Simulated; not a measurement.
# Ni2O4Ag4, r2SCAN: a self-consistent calculation at fixed positions

Program: an electronic-structure code (development build), plane waves with its own PAW datasets. The cell matches entry 1509682 of the Crystallography Open Database, at 1.015 times its volume per atom.

## Input

Lengths are in Å, energies in eV and positions fractional. Keys for the starting density, mixing and convergence are left out.

```yaml
crystal:
  lattice:
    - [5.07330649, 0.0, 0.0]
    - [4.22776211, -1.46452435, -8.06952967]
    - [4.22776211, 1.46452435, -8.06952967]
  atoms:
    - { symbol: Ni, position: [0.0, 0.0, 0.0] }
    - { symbol: Ni, position: [0.5, 0.5, 0.5] }
    - { symbol: O, position: [0.45275, 0.93665, 0.93665] }
    - { symbol: O, position: [0.95275, 0.43665, 0.43665] }
    - { symbol: O, position: [0.04725, 0.56335, 0.56335] }
    - { symbol: O, position: [0.54725, 0.06335, 0.06335] }
    - { symbol: Ag, position: [0.470535, 0.320565, 0.320565] }
    - { symbol: Ag, position: [0.970535, 0.820565, 0.820565] }
    - { symbol: Ag, position: [0.029465, 0.179435, 0.179435] }
    - { symbol: Ag, position: [0.529465, 0.679435, 0.679435] }
kpoints:
  mp_grid: { grid: [4, 6, 6], shift: [0.0, 0.5, 0.5] }
magnetization:
  spin_polarized: true
scf:
  occupations: { method: cold, width: 0.0594 }
hamiltonian:
  pseudopotentials: { kind: paw }
  xc: r2scan
basis:
  ecutwfc: 500
```

## Result

- Free energy: -44376.3004 eV per cell, -4437.6300 eV per atom (its zero depends on the PAW datasets)
- Energy extrapolated to zero smearing: -44376.3008 eV per cell
- Valence electrons: 136
- k-points at the start of the run: 72 (the crystal's symmetry wasn't imposed)
- Spin: collinear
- Total spin moment of the cell: about 0.0 μB

Electrons near each atom are the smooth valence density's integral over a sphere (radii in Å: Ni 1.38, O 0.95, Ag 1.40). The spheres may overlap, only waves up to 11 Å⁻¹ are summed, and the values aren't ionic charges. The spin moments are the program's own, from other spheres that don't overlap.

| Atom | Electrons | Spin moment, μB |
|---|---|---|
| Ni 1 | 18.26 | -1.02 |
| Ni 2 | 18.26 | 1.02 |
| O 3 | 5.66 | -0.09 |
| O 4 | 5.66 | 0.09 |
| O 5 | 5.66 | 0.09 |
| O 6 | 5.66 | -0.09 |
| Ag 7 | 18.02 | 0.00 |
| Ag 8 | 18.02 | 0.00 |
| Ag 9 | 18.02 | 0.00 |
| Ag 10 | 18.02 | 0.00 |

Long-wave Fourier components of the smooth valence density, as the integral over the cell of the density times exp(-iG·r), in electrons:

| h k l | d, Å | Re | Im |
|---|---|---|---|
| 0 1 1 | 8.069 | 5.38 | 0.00 |
| 0 2 2 | 4.035 | 17.9 | 0.00 |
| 0 3 3 | 2.690 | 54.3 | 0.00 |
| 2 2 2 | 2.523 | 22.9 | 0.00 |
| 1 0 1 | 2.523 | 23.8 | 0.00 |
| 1 1 0 | 2.523 | 23.8 | 0.00 |
| 2 1 1 | 2.483 | -10.4 | 0.00 |
| 1 1 2 | 2.483 | -16.2 | 0.00 |
| 1 2 1 | 2.483 | -16.2 | 0.00 |
| 2 3 3 | 2.340 | 35.8 | 0.00 |
| 1 0 -1 | 2.340 | 32.8 | 0.00 |
| 1 -1 0 | 2.340 | 32.8 | 0.00 |
| 2 0 0 | 2.247 | 70.6 | 0.00 |
| 1 2 3 | 2.247 | 66.9 | 0.00 |

This state isn't known to be the ground state.
